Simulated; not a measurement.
# LaB2Au2, HSE06: a self-consistent calculation at fixed positions

Program: an electronic-structure code (development build), plane waves with its own PAW datasets. The cell is a known structure type with other elements put in, at an estimated volume. It was generated, and needn't be a real material.

## Input

Lengths are in Å, energies in eV and positions fractional. Keys for the starting density, mixing and convergence are left out.

```yaml
crystal:
  lattice:
    - [0.0, 4.007596, 0.0]
    - [4.007596, 0.0, 0.0]
    - [2.003798, 2.003798, -4.703404]
  atoms:
    - { symbol: La, position: [0.0, 0.0, 0.0] }
    - { symbol: B, position: [0.39, 0.39, 0.22] }
    - { symbol: B, position: [0.61, 0.61, 0.78] }
    - { symbol: Au, position: [0.75, 0.25, 0.5] }
    - { symbol: Au, position: [0.25, 0.75, 0.5] }
kpoints:
  mp_grid: { grid: [3, 3, 3], shift: [0, 0, 0] }
magnetization:
  spin_polarized: false
scf:
  occupations: { method: cold, width: 0.0295 }
hamiltonian:
  pseudopotentials: { kind: paw }
  xc: hse06
basis:
  ecutwfc: 420
```

## Result

The hybrid ran on the mesh above. Its free energy and density were then corrected to a 5×5×4 mesh, by adding the change that a PBE run showed between the two meshes.

- Free energy: -32870.6319 eV per cell, -6574.1264 eV per atom (its zero depends on the PAW datasets)
- Valence electrons: 55
- k-points at the start of the run: 6
- Spin: not polarised

Electrons near each atom are the smooth valence density's integral over a sphere (radii in Å: La 1.40, B 1.15, Au 1.40). The spheres may overlap, only waves up to 11 Å⁻¹ are summed, and the values aren't ionic charges.

| Atom | Electrons |
|---|---|
| La 1 | 8.29 |
| B 2 | 2.59 |
| B 3 | 2.59 |
| Au 4 | 18.16 |
| Au 5 | 18.16 |

Long-wave Fourier components of the smooth valence density, as its integral over the cell times exp(-iG·r), in electrons:

| h k l | d, Å | Re | Im |
|---|---|---|---|
| 0 0 1 | 4.703 | -22.9 | 0.00 |
| 0 1 0 | 3.687 | 2.68 | 0.00 |
| 0 1 1 | 3.687 | 2.69 | 0.00 |
| 1 0 0 | 3.687 | 2.68 | 0.00 |
| 1 0 1 | 3.687 | 2.69 | 0.00 |
| 1 1 1 | 2.834 | -16.3 | 0.00 |
| 1 -1 0 | 2.834 | -16.3 | 0.00 |
| 0 1 2 | 2.470 | 3.43 | 0.00 |
| 0 1 -1 | 2.470 | 3.43 | 0.00 |
| 1 0 2 | 2.470 | 3.43 | 0.00 |
| 1 0 -1 | 2.470 | 3.43 | 0.00 |
| 1 1 0 | 2.427 | 21.6 | 0.00 |
| 1 1 2 | 2.427 | 21.6 | 0.00 |
| 1 -1 1 | 2.427 | 21.6 | 0.00 |

This state isn't known to be the ground state.
